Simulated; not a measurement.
# Sb3C6S6, PBEsol: a self-consistent calculation at fixed positions

Program: an electronic-structure code (development build), plane waves with its own PAW datasets. The cell is a known structure type with other elements put in, at an estimated volume. It was generated, and needn't be a real material.

## Input

Lengths are in Å, energies in eV and positions fractional. Keys for the starting density, mixing and convergence are left out.

```yaml
crystal:
  lattice:
    - [8.752179, 0.0, 0.0]
    - [-4.376085, 7.579608, 0.0]
    - [0.0, 0.0, 3.863858]
  atoms:
    - { symbol: Sb, position: [0.5, 0.5, 0.5] }
    - { symbol: Sb, position: [0.0, 0.5, 0.5] }
    - { symbol: Sb, position: [0.5, 0.0, 0.5] }
    - { symbol: C, position: [0.9108, 0.8216, 0.0] }
    - { symbol: C, position: [0.0892, 0.9108, 0.0] }
    - { symbol: C, position: [0.1784, 0.0892, 0.0] }
    - { symbol: C, position: [0.0892, 0.1784, 0.0] }
    - { symbol: C, position: [0.9108, 0.0892, 0.0] }
    - { symbol: C, position: [0.8216, 0.9108, 0.0] }
    - { symbol: S, position: [0.79572, 0.59144, 0.0] }
    - { symbol: S, position: [0.20428, 0.79572, 0.0] }
    - { symbol: S, position: [0.40856, 0.20428, 0.0] }
    - { symbol: S, position: [0.20428, 0.40856, 0.0] }
    - { symbol: S, position: [0.79572, 0.20428, 0.0] }
    - { symbol: S, position: [0.59144, 0.79572, 0.0] }
kpoints:
  mp_grid: { grid: [3, 3, 5], shift: [0.0, 0.0, 0.5] }
magnetization:
  spin_polarized: false
scf:
  occupations: { method: gaussian, width: 0.0738 }
  lower_state_search: "off"
hamiltonian:
  pseudopotentials: { kind: paw }
  xc: pbesol
basis:
  ecutwfc: 420
```

## Result

- Free energy: -26009.6732 eV per cell, -1733.9782 eV per atom (its zero depends on the PAW datasets)
- Energy extrapolated to zero smearing: -26009.6658 eV per cell
- Valence electrons: 105
- k-points at the start of the run: 9
- Spin: not polarised

Electrons near each atom are the smooth valence density's integral over a sphere (radii in Å: Sb 1.40, C 1.06, S 1.32). The spheres may overlap, only waves up to 11 Å⁻¹ are summed, and the values aren't ionic charges.

| Atom | Electrons |
|---|---|
| Sb 1 | 12.82 |
| Sb 2 | 12.82 |
| Sb 3 | 12.82 |
| C 4 | 4.85 |
| C 5 | 4.85 |
| C 6 | 4.85 |
| C 7 | 4.85 |
| C 8 | 4.85 |
| C 9 | 4.85 |
| S 10 | 5.51 |
| S 11 | 5.51 |
| S 12 | 5.51 |
| S 13 | 5.51 |
| S 14 | 5.51 |
| S 15 | 5.51 |

Long-wave Fourier components of the smooth valence density, as its integral over the cell times exp(-iG·r), in electrons:

| h k l | d, Å | Re | Im |
|---|---|---|---|
| 0 1 0 | 7.580 | -0.85 | 0.00 |
| 1 0 0 | 7.580 | -0.85 | 0.00 |
| 1 -1 0 | 7.580 | -0.85 | 0.00 |
| 1 1 0 | 4.376 | -10.7 | 0.00 |
| 1 -2 0 | 4.376 | -10.7 | 0.00 |
| 2 -1 0 | 4.376 | -10.7 | 0.00 |
| 0 0 1 | 3.864 | 6.87 | 0.00 |
| 0 2 0 | 3.790 | 23.7 | 0.00 |
| 2 0 0 | 3.790 | 23.7 | 0.00 |
| 2 -2 0 | 3.790 | 23.7 | 0.00 |
| 0 1 1 | 3.442 | 19.1 | 0.00 |
| 0 1 -1 | 3.442 | 19.1 | 0.00 |
| 1 0 1 | 3.442 | 19.1 | 0.00 |
| 1 0 -1 | 3.442 | 19.1 | 0.00 |

This state isn't known to be the ground state.
